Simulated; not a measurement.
# RhTe, r2SCAN: a self-consistent calculation at fixed positions

Program: an electronic-structure code (development build), plane waves with its own PAW datasets. The cell is a known structure type with other elements put in, at an estimated volume. It was generated, and needn't be a real material.

## Input

Lengths are in Å, energies in eV and positions fractional. Keys for the starting density, mixing and convergence are left out.

```yaml
crystal:
  lattice:
    - [3.717931, 0.0, 0.0]
    - [0.0, 3.717931, 0.0]
    - [0.0, 0.0, 3.717931]
  atoms:
    - { symbol: Rh, position: [0.5, 0.5, 0.5] }
    - { symbol: Te, position: [0.0, 0.0, 0.0] }
kpoints:
  mp_grid: { grid: [5, 5, 5], shift: [0.0, 0.0, 0.0] }
magnetization:
  spin_polarized: false
scf:
  occupations: { method: fermi_dirac, width: 0.1286 }
  lower_state_search: "off"
hamiltonian:
  pseudopotentials: { kind: paw }
  xc: r2scan
basis:
  ecutwfc: 500
```

## Result

- Free energy: -13408.8058 eV per cell, -6704.4029 eV per atom (its zero depends on the PAW datasets)
- Energy extrapolated to zero smearing: -13408.7410 eV per cell
- Valence electrons: 33
- k-points at the start of the run: 10
- Spin: not polarised

Electrons near each atom are the smooth valence density's integral over a sphere (radii in Å: Rh 1.40, Te 1.40). The spheres may overlap, only waves up to 11 Å⁻¹ are summed, and the values aren't ionic charges.

| Atom | Electrons |
|---|---|
| Rh 1 | 15.77 |
| Te 2 | 13.83 |

Long-wave Fourier components of the smooth valence density, as its integral over the cell times exp(-iG·r), in electrons:

| h k l | d, Å | Re | Im |
|---|---|---|---|
| 0 0 1 | 3.718 | -1.49 | 0.00 |
| 0 1 0 | 3.718 | -1.49 | 0.00 |
| 1 0 0 | 3.718 | -1.49 | 0.00 |
| 0 1 1 | 2.629 | 17.7 | 0.00 |
| 0 1 -1 | 2.629 | 17.7 | 0.00 |
| 1 0 1 | 2.629 | 17.7 | 0.00 |
| 1 0 -1 | 2.629 | 17.7 | 0.00 |
| 1 1 0 | 2.629 | 17.7 | 0.00 |
| 1 -1 0 | 2.629 | 17.7 | 0.00 |
| 1 1 1 | 2.147 | -0.90 | 0.00 |
| 1 1 -1 | 2.147 | -0.90 | 0.00 |
| 1 -1 1 | 2.147 | -0.90 | 0.00 |
| 1 -1 -1 | 2.147 | -0.90 | 0.00 |
| 0 0 2 | 1.859 | 11.4 | 0.00 |

This state isn't known to be the ground state.
